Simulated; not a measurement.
# I8, a composed functional: a self-consistent calculation at fixed positions

Program: an electronic-structure code (development build), plane waves with its own PAW datasets. The cell is strained, with displaced atoms. It was generated, and needn't be a real material.

## Input

Lengths are in Å, energies in eV and positions fractional. Keys for the starting density, mixing and convergence are left out.

```yaml
crystal:
  lattice:
    - [3.771894, 7.132447, 0.164813]
    - [3.679684, -2.33058, -0.100845]
    - [3.820068, 2.123429, -9.949918]
  atoms:
    - { symbol: I, position: [0.153267, 0.013812, 0.858737] }
    - { symbol: I, position: [0.651943, 0.48208, 0.881474] }
    - { symbol: I, position: [0.461503, 0.180575, 0.380146] }
    - { symbol: I, position: [0.004215, 0.581824, 0.390878] }
    - { symbol: I, position: [0.347085, 0.50216, 0.125448] }
    - { symbol: I, position: [0.872513, 0.051112, 0.098805] }
    - { symbol: I, position: [0.049908, 0.381457, 0.604836] }
    - { symbol: I, position: [0.511311, 0.862627, 0.618192] }
kpoints:
  mp_grid: { grid: [2, 3, 1], shift: [0, 0, 0] }
magnetization:
  spin_polarized: false
scf:
  occupations: { method: fermi_dirac, width: 0.0948 }
hamiltonian:
  pseudopotentials: { kind: paw }
  xc: { preset: r2scan0, exx: 0.177 }
basis:
  ecutwfc: 500
```

## Result

The hybrid ran on the mesh above. Its free energy and density were then corrected to a 3×4×2 mesh, by adding the change that an r2SCAN run showed between the two meshes.

- Free energy: -60223.4987 eV per cell, -7527.9373 eV per atom (its zero depends on the PAW datasets)
- Valence electrons: 136
- k-points at the start of the run: 4
- Spin: not polarised

Electrons near each atom are the smooth valence density's integral over a sphere (radii in Å: I 1.40). The spheres may overlap, only waves up to 11 Å⁻¹ are summed, and the values aren't ionic charges.

| Atom | Electrons |
|---|---|
| I 1 | 14.94 |
| I 2 | 14.94 |
| I 3 | 14.97 |
| I 4 | 15.14 |
| I 5 | 14.91 |
| I 6 | 14.96 |
| I 7 | 15.14 |
| I 8 | 14.97 |

Long-wave Fourier components of the smooth valence density, as its integral over the cell times exp(-iG·r), in electrons:

| h k l | d, Å | Re | Im |
|---|---|---|---|
| 0 0 1 | 9.969 | -2.28 | 2.15 |
| 1 0 0 | 7.554 | 1.46 | -9.32 |
| 1 0 1 | 7.362 | -1.55 | 7.15 |
| 1 0 -1 | 5.218 | 1.96 | 6.83 |
| 1 0 2 | 5.032 | 3.34 | 4.87 |
| 0 0 2 | 4.984 | 11.0 | 0.60 |
| 0 1 1 | 4.279 | -0.06 | 4.81 |
| 0 1 0 | 4.203 | -7.24 | -10.5 |
| 2 0 1 | 4.020 | -2.03 | 1.90 |
| 1 -1 0 | 3.947 | -0.52 | 3.78 |
| 2 0 0 | 3.777 | 31.2 | -3.07 |
| 1 -1 -1 | 3.744 | 34.2 | -2.11 |
| 0 1 2 | 3.707 | 2.19 | -5.24 |
| 1 1 1 | 3.702 | 92.2 | -4.80 |

This state isn't known to be the ground state.
